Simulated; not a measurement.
# Sm3Pd3Hg3, PBE: a self-consistent calculation at fixed positions

Program: an electronic-structure code (development build), plane waves with its own PAW datasets. The cell is disordered. It was generated, and needn't be a real material.

## Input

Lengths are in Å, energies in eV and positions fractional. Keys for the starting density, mixing and convergence are left out.

```yaml
crystal:
  lattice:
    - [6.427262, 0.354223, 0.057009]
    - [-1.154094, 7.11934, 0.69173]
    - [0.329703, -0.575029, 4.788424]
  atoms:
    - { symbol: Sm, position: [0.022857, 0.295883, 0.06459] }
    - { symbol: Sm, position: [0.003994, 0.719203, 0.301362] }
    - { symbol: Sm, position: [0.507396, 0.229754, 0.230411] }
    - { symbol: Pd, position: [0.467527, 0.740491, 0.404139] }
    - { symbol: Pd, position: [0.412318, 0.450922, 0.744531] }
    - { symbol: Pd, position: [0.725107, 0.697135, 0.832329] }
    - { symbol: Hg, position: [0.402168, 0.877789, 0.918541] }
    - { symbol: Hg, position: [0.71484, 0.094503, 0.697625] }
    - { symbol: Hg, position: [0.047102, 0.943366, 0.79284] }
kpoints:
  mp_grid: { grid: [3, 3, 4], shift: [0.0, 0.0, 0.0] }
magnetization:
  spin_polarized: false
scf:
  occupations: { method: fermi_dirac }
  lower_state_search: "off"
hamiltonian:
  pseudopotentials: { kind: paw }
  xc: pbe
basis:
  ecutwfc: 420
```

## Result

- Free energy: -87078.0986 eV per cell, -9675.3443 eV per atom (its zero depends on the PAW datasets)
- Energy extrapolated to zero smearing: -87076.8667 eV per cell
- Valence electrons: 162
- k-points at the start of the run: 19
- Spin: not polarised

Electrons near each atom are the smooth valence density's integral over a sphere (radii in Å: Sm 1.40, Pd 1.40, Hg 1.40). The spheres may overlap, only waves up to 11 Å⁻¹ are summed, and the values aren't ionic charges.

| Atom | Electrons |
|---|---|
| Sm 1 | 13.78 |
| Sm 2 | 13.75 |
| Sm 3 | 13.75 |
| Pd 4 | 17.26 |
| Pd 5 | 17.21 |
| Pd 6 | 17.38 |
| Hg 7 | 18.96 |
| Hg 8 | 18.84 |
| Hg 9 | 18.98 |

Long-wave Fourier components of the smooth valence density, as its integral over the cell times exp(-iG·r), in electrons:

| h k l | d, Å | Re | Im |
|---|---|---|---|
| 0 1 0 | 7.204 | 18.2 | 22.5 |
| 1 0 0 | 6.388 | -20.4 | 4.52 |
| 1 -1 0 | 5.042 | 5.77 | 7.95 |
| 0 0 1 | 4.821 | 16.7 | 30.9 |
| 1 1 0 | 4.554 | 11.5 | 2.81 |
| 0 1 -1 | 4.055 | 12.3 | -21.8 |
| 1 0 1 | 3.979 | -2.21 | -10.3 |
| 0 1 1 | 3.959 | 0.01 | 9.89 |
| 1 0 -1 | 3.729 | 21.2 | -0.41 |
| 1 -1 1 | 3.615 | -10.1 | 19.3 |
| 0 2 0 | 3.602 | -23.8 | 7.34 |
| 1 -1 -1 | 3.366 | 11.1 | -27.3 |
| 1 1 1 | 3.364 | -14.7 | -1.49 |
| 1 -2 0 | 3.284 | -28.5 | -10.5 |

This state isn't known to be the ground state.
